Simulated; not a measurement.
# Cr2Cl4, PBE +U: a self-consistent calculation at fixed positions

Program: an electronic-structure code (development build), plane waves with its own PAW datasets. The cell is a known structure type with other elements put in, at an estimated volume. It was generated, and needn't be a real material.

## Input

Lengths are in Å, energies in eV and positions fractional. Keys for the starting density, mixing and convergence are left out.

```yaml
crystal:
  lattice:
    - [5.85367066, 0.0, 0.0]
    - [0.0, 5.85367066, 0.0]
    - [0.0, 0.0, 3.84792022]
  atoms:
    - { symbol: Cr, position: [0.0, 0.0, 0.0], spin: 3.0 }
    - { symbol: Cr, position: [0.5, 0.5, 0.5], spin: 3.0 }
    - { symbol: Cl, position: [0.304, 0.304, 0.0] }
    - { symbol: Cl, position: [0.696, 0.696, 0.0] }
    - { symbol: Cl, position: [0.804, 0.196, 0.5] }
    - { symbol: Cl, position: [0.196, 0.804, 0.5] }
kpoints:
  mp_grid: { grid: [3, 3, 5], shift: [0.5, 0.5, 0.0] }
magnetization:
  spin_polarized: true
scf:
  occupations: { method: fermi_dirac, width: 0.0183 }
hamiltonian:
  pseudopotentials: { kind: paw }
  xc: pbe
  hubbard:
    sites: [{ species: Cr, l: d, u_eff: 1.31 }]
    projectors: all-electron-ortho-atomic
basis:
  ecutwfc: 420
```

## Result

- Free energy: -11077.8086 eV per cell, -1846.3014 eV per atom (its zero depends on the PAW datasets)
- Energy extrapolated to zero smearing: -11077.8069 eV per cell
- Valence electrons: 56
- k-points at the start of the run: 9
- Spin: collinear
- Total spin moment of the cell: about 8.0 μB

Electrons near each atom are the smooth valence density's integral over a sphere (radii in Å: Cr 1.40, Cl 1.28). The spheres may overlap, only waves up to 11 Å⁻¹ are summed, and the values aren't ionic charges. The spin moments are the program's own, from other spheres that don't overlap.

| Atom | Electrons | Spin moment, μB |
|---|---|---|
| Cr 1 | 12.95 | 3.57 |
| Cr 2 | 12.95 | 3.57 |
| Cl 3 | 6.26 | -0.03 |
| Cl 4 | 6.26 | -0.03 |
| Cl 5 | 6.26 | -0.03 |
| Cl 6 | 6.26 | -0.03 |

Long-wave Fourier components of the smooth valence density, as the integral over the cell of the density times exp(-iG·r), in electrons:

| h k l | d, Å | Re | Im |
|---|---|---|---|
| 1 1 0 | 4.139 | 24.0 | 0.00 |
| 1 -1 0 | 4.139 | 24.0 | 0.00 |
| 0 1 1 | 3.215 | 14.3 | 0.00 |
| 0 1 -1 | 3.215 | 14.3 | 0.00 |
| 1 0 1 | 3.215 | 14.3 | 0.00 |
| 1 0 -1 | 3.215 | 14.3 | 0.00 |
| 0 2 0 | 2.927 | 8.00 | 0.00 |
| 2 0 0 | 2.927 | 8.00 | 0.00 |
| 1 1 1 | 2.818 | -11.4 | 0.00 |
| 1 1 -1 | 2.818 | -11.4 | 0.00 |
| 1 -1 1 | 2.818 | 11.4 | 0.00 |
| 1 -1 -1 | 2.818 | 11.4 | 0.00 |
| 1 2 0 | 2.618 | 6.66 | 0.00 |
| 1 -2 0 | 2.618 | -6.66 | 0.00 |

This state isn't known to be the ground state.
